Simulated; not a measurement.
# Hg2In4S8, BLYP: a self-consistent calculation at fixed positions

Program: an electronic-structure code (development build), plane waves with its own PAW datasets. The cell matches entry 9012324 of the Crystallography Open Database, at 0.992 times its volume per atom.

## Input

Lengths are in Å, energies in eV and positions fractional. Keys for the starting density, mixing and convergence are left out.

```yaml
crystal:
  lattice:
    - [0.0, 5.39139318, 5.39139318]
    - [5.39139318, 0.0, 5.39139318]
    - [5.39139318, 5.39139318, 0.0]
  atoms:
    - { symbol: Hg, position: [0.0, 0.0, 0.0] }
    - { symbol: Hg, position: [0.25, 0.25, 0.25] }
    - { symbol: In, position: [0.625, 0.625, 0.625] }
    - { symbol: In, position: [0.125, 0.625, 0.625] }
    - { symbol: In, position: [0.625, 0.625, 0.125] }
    - { symbol: In, position: [0.625, 0.125, 0.625] }
    - { symbol: S, position: [0.388, 0.388, 0.388] }
    - { symbol: S, position: [0.414, 0.862, 0.862] }
    - { symbol: S, position: [0.388, 0.388, 0.836] }
    - { symbol: S, position: [0.862, 0.414, 0.862] }
    - { symbol: S, position: [0.836, 0.388, 0.388] }
    - { symbol: S, position: [0.862, 0.862, 0.862] }
    - { symbol: S, position: [0.388, 0.836, 0.388] }
    - { symbol: S, position: [0.862, 0.862, 0.414] }
kpoints:
  mp_grid: { grid: [3, 3, 3], shift: [0.0, 0.0, 0.0] }
magnetization:
  spin_polarized: false
scf:
  occupations: { method: fermi_dirac }
  lower_state_search: "off"
hamiltonian:
  pseudopotentials: { kind: paw }
  xc: blyp
basis:
  ecutwfc: 420
```

## Result

- Free energy: -57394.6184 eV per cell, -4099.6156 eV per atom (its zero depends on the PAW datasets)
- Energy extrapolated to zero smearing: -57394.6125 eV per cell
- Valence electrons: 140
- k-points at the start of the run: 4
- Spin: not polarised

Electrons near each atom are the smooth valence density's integral over a sphere (radii in Å: Hg 1.40, In 1.40, S 1.32). The spheres may overlap, only waves up to 11 Å⁻¹ are summed, and the values aren't ionic charges.

| Atom | Electrons |
|---|---|
| Hg 1 | 18.55 |
| Hg 2 | 18.55 |
| In 3 | 11.55 |
| In 4 | 11.55 |
| In 5 | 11.55 |
| In 6 | 11.55 |
| S 7 | 5.42 |
| S 8 | 5.42 |
| S 9 | 5.42 |
| S 10 | 5.42 |
| S 11 | 5.42 |
| S 12 | 5.42 |
| S 13 | 5.42 |
| S 14 | 5.42 |

Long-wave Fourier components of the smooth valence density, as its integral over the cell times exp(-iG·r), in electrons:

| h k l | d, Å | Re | Im |
|---|---|---|---|
| 0 0 1 | 6.225 | -1.48 | 1.48 |
| 0 1 0 | 6.225 | -1.48 | 1.48 |
| 1 0 0 | 6.225 | -1.48 | 1.48 |
| 1 1 1 | 6.225 | -1.48 | -1.48 |
| 0 1 -1 | 3.812 | 30.1 | 0.00 |
| 1 0 -1 | 3.812 | 30.1 | 0.00 |
| 1 1 2 | 3.812 | 30.1 | 0.00 |
| 1 2 1 | 3.812 | 30.1 | 0.00 |
| 1 -1 0 | 3.812 | 30.1 | 0.00 |
| 2 1 1 | 3.812 | 30.1 | 0.00 |
| 0 1 2 | 3.251 | 23.9 | 23.9 |
| 0 2 1 | 3.251 | 23.9 | 23.9 |
| 1 0 2 | 3.251 | 23.9 | 23.9 |
| 1 1 -1 | 3.251 | 23.9 | -23.9 |

This state isn't known to be the ground state.
